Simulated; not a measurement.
# DyO6C3H3, r2SCAN: a self-consistent calculation at fixed positions

Program: an electronic-structure code (development build), plane waves with its own PAW datasets. The cell is disordered. It was generated, and needn't be a real material.

## Input

Lengths are in Å, energies in eV and positions fractional. Keys for the starting density, mixing and convergence are left out.

```yaml
crystal:
  lattice:
    - [5.36209, -0.313565, 0.641822]
    - [-1.276992, 5.028167, -0.523726]
    - [0.447893, 0.1482, 5.248602]
  atoms:
    - { symbol: Dy, position: [0.303711, 0.838672, 0.020169] }
    - { symbol: O, position: [0.844056, 0.951227, 0.973572] }
    - { symbol: O, position: [0.484689, 0.182755, 0.510751] }
    - { symbol: O, position: [0.955385, 0.103669, 0.355697] }
    - { symbol: O, position: [0.554842, 0.788704, 0.450767] }
    - { symbol: O, position: [0.127011, 0.27576, 0.888321] }
    - { symbol: O, position: [0.812432, 0.587978, 0.814977] }
    - { symbol: C, position: [0.309971, 0.402472, 0.344998] }
    - { symbol: C, position: [0.793534, 0.542266, 0.411976] }
    - { symbol: C, position: [0.800591, 0.199335, 0.719379] }
    - { symbol: H, position: [0.790048, 0.845776, 0.652372] }
    - { symbol: H, position: [0.838609, 0.257854, 0.154079] }
    - { symbol: H, position: [0.09842, 0.470041, 0.633465] }
kpoints:
  mp_grid: { grid: [4, 4, 4], shift: [0.5, 0.5, 0.0] }
magnetization:
  spin_polarized: false
scf:
  occupations: { method: fermi_dirac }
  lower_state_search: standard
hamiltonian:
  pseudopotentials: { kind: paw }
  xc: r2scan
basis:
  ecutwfc: 500
```

## Result

- Free energy: -14793.3095 eV per cell, -1137.9469 eV per atom (its zero depends on the PAW datasets)
- Energy extrapolated to zero smearing: -14793.0984 eV per cell
- Valence electrons: 71
- k-points at the start of the run: 32
- Spin: not polarised

Electrons near each atom are the smooth valence density's integral over a sphere (radii in Å: Dy 1.40, O 0.95, C 1.06, H 0.66). The spheres may overlap, only waves up to 11 Å⁻¹ are summed, and the values aren't ionic charges.

| Atom | Electrons |
|---|---|
| Dy 1 | 17.47 |
| O 2 | 5.38 |
| O 3 | 5.32 |
| O 4 | 5.36 |
| O 5 | 5.35 |
| O 6 | 5.36 |
| O 7 | 5.36 |
| C 8 | 3.02 |
| C 9 | 2.94 |
| C 10 | 3.05 |
| H 11 | 0.41 |
| H 12 | 0.38 |
| H 13 | 0.47 |

Long-wave Fourier components of the smooth valence density, as its integral over the cell times exp(-iG·r), in electrons:

| h k l | d, Å | Re | Im |
|---|---|---|---|
| 0 0 1 | 5.160 | 8.31 | 1.11 |
| 1 0 0 | 5.057 | 0.00 | -3.04 |
| 0 1 0 | 4.954 | 11.0 | 5.64 |
| 1 -1 0 | 4.227 | -5.23 | 4.91 |
| 1 0 1 | 3.991 | 1.68 | -9.72 |
| 0 1 -1 | 3.635 | 5.27 | 16.7 |
| 1 -1 1 | 3.604 | -5.10 | -1.41 |
| 0 1 1 | 3.515 | 9.38 | 8.24 |
| 1 0 -1 | 3.323 | 11.9 | -15.8 |
| 1 1 0 | 3.105 | 1.45 | -11.6 |
| 1 -1 -1 | 3.014 | -11.9 | -0.21 |
| 1 1 1 | 2.773 | 7.31 | -14.2 |
| 2 -1 0 | 2.587 | 9.30 | 15.9 |
| 0 0 2 | 2.580 | 16.6 | 11.8 |

This state isn't known to be the ground state.
